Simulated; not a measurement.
# ErAs, PBE: a self-consistent calculation at fixed positions

Program: an electronic-structure code (development build), plane waves with its own PAW datasets. The cell is strained, with displaced atoms. It was generated, and needn't be a real material.

## Input

Lengths are in Å, energies in eV and positions fractional. Keys for the starting density, mixing and convergence are left out.

```yaml
crystal:
  lattice:
    - [0.042349, 2.702051, 2.613779]
    - [2.955712, -0.104946, 2.761073]
    - [2.929954, 2.823588, -0.079188]
  atoms:
    - { symbol: Er, position: [0.022287, 0.996959, 0.987999] }
    - { symbol: As, position: [0.436184, 0.493319, 0.571549] }
kpoints:
  mp_grid: { grid: [6, 5, 5], shift: [0.5, 0.5, 0.5] }
magnetization:
  spin_polarized: false
scf:
  occupations: { method: fermi_dirac }
  lower_state_search: "off"
hamiltonian:
  pseudopotentials: { kind: paw }
  xc: pbe
basis:
  ecutwfc: 420
```

## Result

- Free energy: -16944.1906 eV per cell, -8472.0953 eV per atom (its zero depends on the PAW datasets)
- Energy extrapolated to zero smearing: -16943.9336 eV per cell
- Valence electrons: 37
- k-points at the start of the run: 75
- Spin: not polarised

Electrons near each atom are the smooth valence density's integral over a sphere (radii in Å: Er 1.40, As 1.40). The spheres may overlap, only waves up to 11 Å⁻¹ are summed, and the values aren't ionic charges.

| Atom | Electrons |
|---|---|
| Er 1 | 20.14 |
| As 2 | 14.33 |

Long-wave Fourier components of the smooth valence density, as its integral over the cell times exp(-iG·r), in electrons:

| h k l | d, Å | Re | Im |
|---|---|---|---|
| 0 1 0 | 3.364 | 4.69 | -0.17 |
| 0 0 1 | 3.323 | 5.69 | 5.89 |
| 1 1 1 | 3.192 | 4.54 | -0.62 |
| 1 0 0 | 3.129 | 5.20 | -6.18 |
| 0 1 1 | 2.921 | 23.3 | -2.61 |
| 1 0 1 | 2.808 | 23.5 | -1.37 |
| 1 1 0 | 2.720 | 21.9 | 2.43 |
| 0 1 -1 | 2.039 | 16.8 | 2.83 |
| 1 1 2 | 2.032 | 16.9 | -2.87 |
| 1 -1 0 | 2.017 | 16.9 | 0.88 |
| 1 2 1 | 2.015 | 17.4 | 0.00 |
| 1 0 -1 | 1.967 | 14.4 | 3.12 |
| 2 1 1 | 1.878 | 15.5 | 0.82 |
| 0 2 1 | 1.766 | 2.92 | 3.18 |

This state isn't known to be the ground state.
